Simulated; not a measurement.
# O4Ni4Hg4, PBE +U: a self-consistent calculation at fixed positions

Program: an electronic-structure code (development build), plane waves with its own PAW datasets. The cell is a known structure type with other elements put in, at an estimated volume. It was generated, and needn't be a real material.

## Input

Lengths are in Å, energies in eV and positions fractional. Keys for the starting density, mixing and convergence are left out.

```yaml
crystal:
  lattice:
    - [7.58123379, -4.38586648, 0.0]
    - [2.52707793, 4.38586648, 0.0]
    - [0.0, 0.0, -4.3575927]
  atoms:
    - { symbol: O, position: [0.06305, 0.81085, 0.75] }
    - { symbol: O, position: [0.56305, 0.31085, 0.75] }
    - { symbol: O, position: [0.43695, 0.68915, 0.25] }
    - { symbol: O, position: [0.93695, 0.18915, 0.25] }
    - { symbol: Ni, position: [0.0, 0.0, 0.0] }
    - { symbol: Ni, position: [0.5, 0.5, 0.0] }
    - { symbol: Ni, position: [0.0, 0.0, 0.5] }
    - { symbol: Ni, position: [0.5, 0.5, 0.5] }
    - { symbol: Hg, position: [0.33575, 0.99275, 0.75] }
    - { symbol: Hg, position: [0.83575, 0.49275, 0.75] }
    - { symbol: Hg, position: [0.16425, 0.50725, 0.25] }
    - { symbol: Hg, position: [0.66425, 0.00725, 0.25] }
kpoints:
  mp_grid: { grid: [2, 4, 4], shift: [0.0, 0.0, 0.0] }
magnetization:
  spin_polarized: false
scf:
  occupations: { method: cold, width: 0.0954 }
hamiltonian:
  pseudopotentials: { kind: paw }
  xc: pbe
  hubbard:
    projectors: all-electron-ortho-atomic
    sites: [{ species: Ni, l: d, u_eff: 2.86 }]
basis:
  ecutwfc: 420
```

## Result

- Free energy: -80860.4739 eV per cell, -6738.3728 eV per atom (its zero depends on the PAW datasets)
- Energy extrapolated to zero smearing: -80860.4760 eV per cell
- Valence electrons: 176
- k-points at the start of the run: 18
- Spin: not polarised

Electrons near each atom are the smooth valence density's integral over a sphere (radii in Å: O 0.95, Ni 1.38, Hg 1.40). The spheres may overlap, only waves up to 11 Å⁻¹ are summed, and the values aren't ionic charges.

| Atom | Electrons |
|---|---|
| O 1 | 6.10 |
| O 2 | 6.10 |
| O 3 | 6.10 |
| O 4 | 6.10 |
| Ni 5 | 20.31 |
| Ni 6 | 20.31 |
| Ni 7 | 20.31 |
| Ni 8 | 20.31 |
| Hg 9 | 18.50 |
| Hg 10 | 18.50 |
| Hg 11 | 18.50 |
| Hg 12 | 18.50 |

Eigenvalues of the Hubbard occupation matrices (for one spin):

- Ni 5 3d: 0.64 0.83 0.91 0.98 0.99
- Ni 6 3d: 0.64 0.83 0.91 0.98 0.99
- Ni 7 3d: 0.64 0.83 0.91 0.98 0.99
- Ni 8 3d: 0.64 0.83 0.91 0.98 0.99

Long-wave Fourier components of the smooth valence density, as its integral over the cell times exp(-iG·r), in electrons:

| h k l | d, Å | Re | Im |
|---|---|---|---|
| 1 -1 0 | 4.386 | 27.0 | 0.00 |
| 1 1 0 | 4.379 | 46.8 | 0.00 |
| 2 0 0 | 4.379 | 46.8 | 0.00 |
| 1 -1 1 | 3.091 | 60.5 | 0.00 |
| 1 -1 -1 | 3.091 | -60.5 | 0.00 |
| 2 0 1 | 3.089 | -32.4 | 0.00 |
| 2 0 -1 | 3.089 | 32.4 | 0.00 |
| 1 1 1 | 3.089 | 32.4 | 0.00 |
| 1 1 -1 | 3.089 | -32.4 | 0.00 |
| 0 2 0 | 2.531 | 80.7 | 0.00 |
| 3 -1 0 | 2.531 | 80.7 | 0.00 |
| 3 1 0 | 2.527 | 108 | 0.00 |
| 2 -2 0 | 2.193 | 17.8 | 0.00 |
| 2 2 0 | 2.190 | 25.0 | 0.00 |

This state isn't known to be the ground state.
